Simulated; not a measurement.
# SbSe4Na3, r2SCAN: a self-consistent calculation at fixed positions

Program: an electronic-structure code (development build), plane waves with its own PAW datasets. The cell is strained, with displaced atoms. It was generated, and needn't be a real material.

## Input

Lengths are in Å, energies in eV and positions fractional. Keys for the starting density, mixing and convergence are left out.

```yaml
crystal:
  lattice:
    - [-3.573568, 3.689309, 3.576053]
    - [3.751054, -3.654198, 3.718428]
    - [3.526545, 3.607175, -3.540942]
  atoms:
    - { symbol: Sb, position: [0.001861, 0.976283, 0.966433] }
    - { symbol: Se, position: [0.391716, 0.391727, 0.387702] }
    - { symbol: Se, position: [0.637519, 0.991704, 0.002677] }
    - { symbol: Se, position: [0.99251, 0.006277, 0.622418] }
    - { symbol: Se, position: [0.988276, 0.619033, 0.990825] }
    - { symbol: Na, position: [0.037194, 0.508637, 0.521978] }
    - { symbol: Na, position: [0.495169, 0.991477, 0.536859] }
    - { symbol: Na, position: [0.513906, 0.510479, 0.022893] }
kpoints:
  mp_grid: { grid: [4, 4, 4], shift: [0.0, 0.0, 0.0] }
magnetization:
  spin_polarized: false
scf:
  occupations: { method: fermi_dirac }
  lower_state_search: "off"
hamiltonian:
  pseudopotentials: { kind: paw }
  xc: r2scan
basis:
  ecutwfc: 500
```

## Result

- Free energy: -32883.0774 eV per cell, -4110.3847 eV per atom (its zero depends on the PAW datasets)
- Energy extrapolated to zero smearing: -32883.0774 eV per cell
- Valence electrons: 106
- k-points at the start of the run: 36
- Spin: not polarised

Electrons near each atom are the smooth valence density's integral over a sphere (radii in Å: Sb 1.40, Se 1.40, Na 1.40). The spheres may overlap, only waves up to 11 Å⁻¹ are summed, and the values aren't ionic charges.

| Atom | Electrons |
|---|---|
| Sb 1 | 13.56 |
| Se 2 | 15.04 |
| Se 3 | 15.19 |
| Se 4 | 15.37 |
| Se 5 | 15.21 |
| Na 6 | 8.24 |
| Na 7 | 8.23 |
| Na 8 | 8.24 |

Long-wave Fourier components of the smooth valence density, as the integral over the cell of the density times exp(-iG·r), in electrons:

| h k l | d, Å | Re | Im |
|---|---|---|---|
| 0 1 0 | 5.277 | 10.9 | 4.03 |
| 1 -1 0 | 5.184 | 14.0 | 1.58 |
| 1 0 0 | 5.182 | 11.9 | 2.00 |
| 0 1 -1 | 5.130 | 12.3 | -1.52 |
| 0 0 1 | 5.116 | 11.3 | 5.43 |
| 1 0 -1 | 5.026 | 12.6 | -0.12 |
| 1 -1 1 | 3.648 | -3.10 | -4.49 |
| 1 1 -1 | 3.644 | -5.07 | 1.25 |
| 1 -1 -1 | 3.635 | -3.17 | -1.72 |
| 1 -2 0 | 3.029 | -2.14 | 25.2 |
| 1 1 0 | 3.028 | -0.54 | 27.4 |
| 0 2 -1 | 3.021 | -3.63 | -25.1 |
| 0 1 1 | 3.012 | -1.34 | 30.7 |
| 1 -2 1 | 3.004 | -2.56 | 26.6 |

This state isn't known to be the ground state.
